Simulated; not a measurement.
# Ni5Li2S7, r2SCAN: a self-consistent calculation at fixed positions

Program: an electronic-structure code (development build), plane waves with its own PAW datasets. The cell is a known structure type with other elements put in, at an estimated volume. It was generated, and needn't be a real material.

## Input

Lengths are in Å, energies in eV and positions fractional. Keys for the starting density, mixing and convergence are left out.

```yaml
crystal:
  lattice:
    - [0.0, 5.172787, 0.0]
    - [5.768612, -2.586393, 0.0]
    - [1.155138, 0.0, -8.05295]
  atoms:
    - { symbol: Ni, position: [0.771, 0.0, 0.5] }
    - { symbol: Ni, position: [0.6118, 0.7076, 0.9267] }
    - { symbol: Ni, position: [0.9042, 0.2924, 0.0733] }
    - { symbol: Ni, position: [0.4818, 0.4276, 0.3575] }
    - { symbol: Ni, position: [0.0542, 0.5724, 0.6425] }
    - { symbol: Li, position: [0.3501, 0.1482, 0.7751] }
    - { symbol: Li, position: [0.2019, 0.8518, 0.2249] }
    - { symbol: S, position: [0.0, 0.0, 0.0] }
    - { symbol: S, position: [0.148, 0.292, 0.559] }
    - { symbol: S, position: [0.856, 0.708, 0.441] }
    - { symbol: S, position: [0.448, 0.844, 0.711] }
    - { symbol: S, position: [0.604, 0.156, 0.289] }
    - { symbol: S, position: [0.745, 0.444, 0.858] }
    - { symbol: S, position: [0.301, 0.556, 0.142] }
kpoints:
  mp_grid: { grid: [4, 3, 3], shift: [0.0, 0.0, 0.0] }
magnetization:
  spin_polarized: false
scf:
  occupations: { method: fermi_dirac }
  lower_state_search: "off"
hamiltonian:
  pseudopotentials: { kind: paw }
  xc: r2scan
basis:
  ecutwfc: 500
```

## Result

- Free energy: -35984.9691 eV per cell, -2570.3549 eV per atom (its zero depends on the PAW datasets)
- Energy extrapolated to zero smearing: -35984.7697 eV per cell
- Valence electrons: 138
- k-points at the start of the run: 19
- Spin: not polarised

Electrons near each atom are the smooth valence density's integral over a sphere (radii in Å: Ni 1.38, Li 1.40, S 1.32). The spheres may overlap, only waves up to 11 Å⁻¹ are summed, and the values aren't ionic charges.

| Atom | Electrons |
|---|---|
| Ni 1 | 17.94 |
| Ni 2 | 17.90 |
| Ni 3 | 17.90 |
| Ni 4 | 17.93 |
| Ni 5 | 17.93 |
| Li 6 | 3.12 |
| Li 7 | 3.12 |
| S 8 | 5.36 |
| S 9 | 5.52 |
| S 10 | 5.52 |
| S 11 | 5.51 |
| S 12 | 5.51 |
| S 13 | 5.50 |
| S 14 | 5.50 |

Long-wave Fourier components of the smooth valence density, as its integral over the cell times exp(-iG·r), in electrons:

| h k l | d, Å | Re | Im |
|---|---|---|---|
| 0 0 1 | 8.053 | -7.49 | 0.00 |
| 0 1 0 | 5.710 | -20.1 | 0.00 |
| 0 1 1 | 5.005 | -27.5 | 0.00 |
| 1 0 0 | 4.712 | 2.20 | 25.0 |
| 1 -1 0 | 4.712 | 2.19 | 25.0 |
| 0 1 -1 | 4.374 | 17.1 | 0.00 |
| 1 0 1 | 4.175 | 1.15 | 15.7 |
| 1 -1 -1 | 4.175 | 1.15 | 15.7 |
| 0 0 2 | 4.027 | 23.8 | 0.00 |
| 1 0 -1 | 3.967 | -2.06 | -5.55 |
| 1 -1 1 | 3.967 | -2.06 | -5.55 |
| 0 1 2 | 3.536 | 5.07 | 0.00 |
| 1 0 2 | 3.154 | -0.65 | -15.5 |
| 1 -1 -2 | 3.154 | -0.65 | -15.5 |

This state isn't known to be the ground state.
